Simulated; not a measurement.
# P, a composed functional: a self-consistent calculation at fixed positions

Program: an electronic-structure code (development build), plane waves with its own PAW datasets. The system is an isolated atom, molecule or cluster in a periodic box.

## Input

Lengths are in Å, energies in eV and positions fractional. Keys for the starting density, mixing and convergence are left out.

```yaml
crystal:
  lattice:
    - [9.119506, 0.0, 0.0]
    - [0.0, 8.726614, 0.0]
    - [0.0, 0.0, 8.385977]
  atoms:
    - { symbol: P, position: [0.276914, 0.941945, 0.240157] }
kpoints:
  mp_grid: { grid: [1, 1, 1], shift: [0.0, 0.0, 0.0] }
magnetization:
  spin_polarized: false
scf:
  occupations: { method: fermi_dirac }
  lower_state_search: "off"
hamiltonian:
  pseudopotentials: { kind: paw }
  xc: { exchange: { slater: 0.51, rpw86: 0.49 }, correlation: lda }
basis:
  ecutwfc: 420
```

## Result

- Free energy: -749.7987 eV per cell, -749.7987 eV per atom (its zero depends on the PAW datasets)
- Energy extrapolated to zero smearing: -749.5907 eV per cell
- Valence electrons: 5
- k-points at the start of the run: 1
- Spin: not polarised

Electrons near each atom are the smooth valence density's integral over a sphere (radii in Å: P 1.39). The spheres may overlap, only waves up to 11 Å⁻¹ are summed, and the values aren't ionic charges.

| Atom | Electrons |
|---|---|
| P 1 | 3.68 |

Long-wave Fourier components of the smooth valence density, as its integral over the cell times exp(-iG·r), in electrons:

| h k l | d, Å | Re | Im |
|---|---|---|---|
| 1 0 0 | 9.120 | -0.74 | -4.34 |
| 0 1 0 | 8.727 | 4.07 | 1.55 |
| 0 0 1 | 8.386 | 0.27 | -4.30 |
| 1 1 0 | 6.305 | 0.75 | -3.78 |
| 1 -1 0 | 6.305 | -1.96 | -3.32 |
| 1 0 1 | 6.173 | -3.79 | 0.41 |
| 1 0 -1 | 6.173 | 3.71 | -0.87 |
| 0 1 1 | 6.047 | 1.56 | -3.43 |
| 0 1 -1 | 6.047 | -1.12 | 3.59 |
| 1 1 1 | 5.040 | -3.23 | -0.85 |
| 1 1 -1 | 5.040 | 3.31 | 0.45 |
| 1 -1 1 | 5.040 | -2.97 | 1.52 |
| 1 -1 -1 | 5.040 | 2.76 | -1.87 |
| 2 0 0 | 4.560 | -2.88 | 1.01 |

This state isn't known to be the ground state.
